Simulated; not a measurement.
# Co2, PBEsol: a self-consistent calculation at fixed positions

Program: an electronic-structure code (development build), plane waves with its own PAW datasets. The cell is a known structure type with other elements put in, at an estimated volume. It was generated, and needn't be a real material.

## Input

Lengths are in Å, energies in eV and positions fractional. Keys for the starting density, mixing and convergence are left out.

```yaml
crystal:
  lattice:
    - [2.79710705, -0.04037022, 0.04313291]
    - [0.02772538, 2.80232651, -0.03324121]
    - [0.12429649, -0.14735019, 2.93520404]
  atoms:
    - { symbol: Co, position: [0.996908673, 0.014056073, 0.990506876], spin: 2.45, spin_axis: [0.0, 0.0, 1.0] }
    - { symbol: Co, position: [0.525555171, 0.478636473, 0.474690768], spin: 2.45, spin_axis: [0.44354, 0.0, -0.89625] }
kpoints:
  mp_grid: { grid: [6, 6, 6], shift: [0.5, 0.0, 0.0] }
magnetization:
  noncollinear: true
  spin_orbit: false
scf:
  occupations: { method: methfessel_paxton, width: 0.2933 }
hamiltonian:
  pseudopotentials: { kind: paw }
  xc: pbesol
basis:
  ecutwfc: 420
```

## Result

The moments were held by a constraint that the input above leaves out: spin_locking {"lock_directions": true}.

- Free energy: -10184.8990 eV per cell, -5092.4495 eV per atom (its zero depends on the PAW datasets)
- Energy extrapolated to zero smearing: -10184.9026 eV per cell
- Valence electrons: 34
- k-points at the start of the run: 108
- Spin: spinor wavefunctions
- Total spin moment of the cell: about (0.4, 0.0, 0.1) μB

Electrons near each atom are the smooth valence density's integral over a sphere (radii in Å: Co 1.39). The spheres may overlap, only waves up to 11 Å⁻¹ are summed, and the values aren't ionic charges. The spin moments are the program's own, under a smooth weight round each atom that overlaps its neighbours', so an atom can show some of a neighbour's spin and they needn't add up to the total.

| Atom | Electrons | Spin moment (x, y, z), μB |
|---|---|---|
| Co 1 | 16.86 | 0.00, 0.00, 0.90 |
| Co 2 | 16.86 | 0.40, 0.00, -0.80 |

Long-wave Fourier components of the smooth valence density, as its integral over the cell times exp(-iG·r), in electrons:

| h k l | d, Å | Re | Im |
|---|---|---|---|
| 0 0 1 | 2.931 | 0.14 | -1.23 |
| 0 1 0 | 2.797 | 0.06 | -2.70 |
| 1 0 0 | 2.793 | 0.15 | 2.18 |
| 0 1 -1 | 2.089 | 19.6 | -1.70 |
| 1 0 1 | 2.083 | 19.7 | 0.76 |
| 1 -1 0 | 1.978 | 18.4 | -1.72 |
| 1 1 0 | 1.975 | 18.8 | -0.90 |
| 1 0 -1 | 1.966 | 18.2 | -3.32 |
| 0 1 1 | 1.964 | 18.3 | 2.44 |
| 1 -1 1 | 1.708 | -0.04 | 2.48 |
| 1 1 -1 | 1.640 | 0.07 | 0.45 |
| 1 1 1 | 1.636 | 0.07 | -1.11 |
| 1 -1 -1 | 1.579 | 0.75 | 3.64 |
| 0 0 2 | 1.466 | 13.3 | 2.96 |
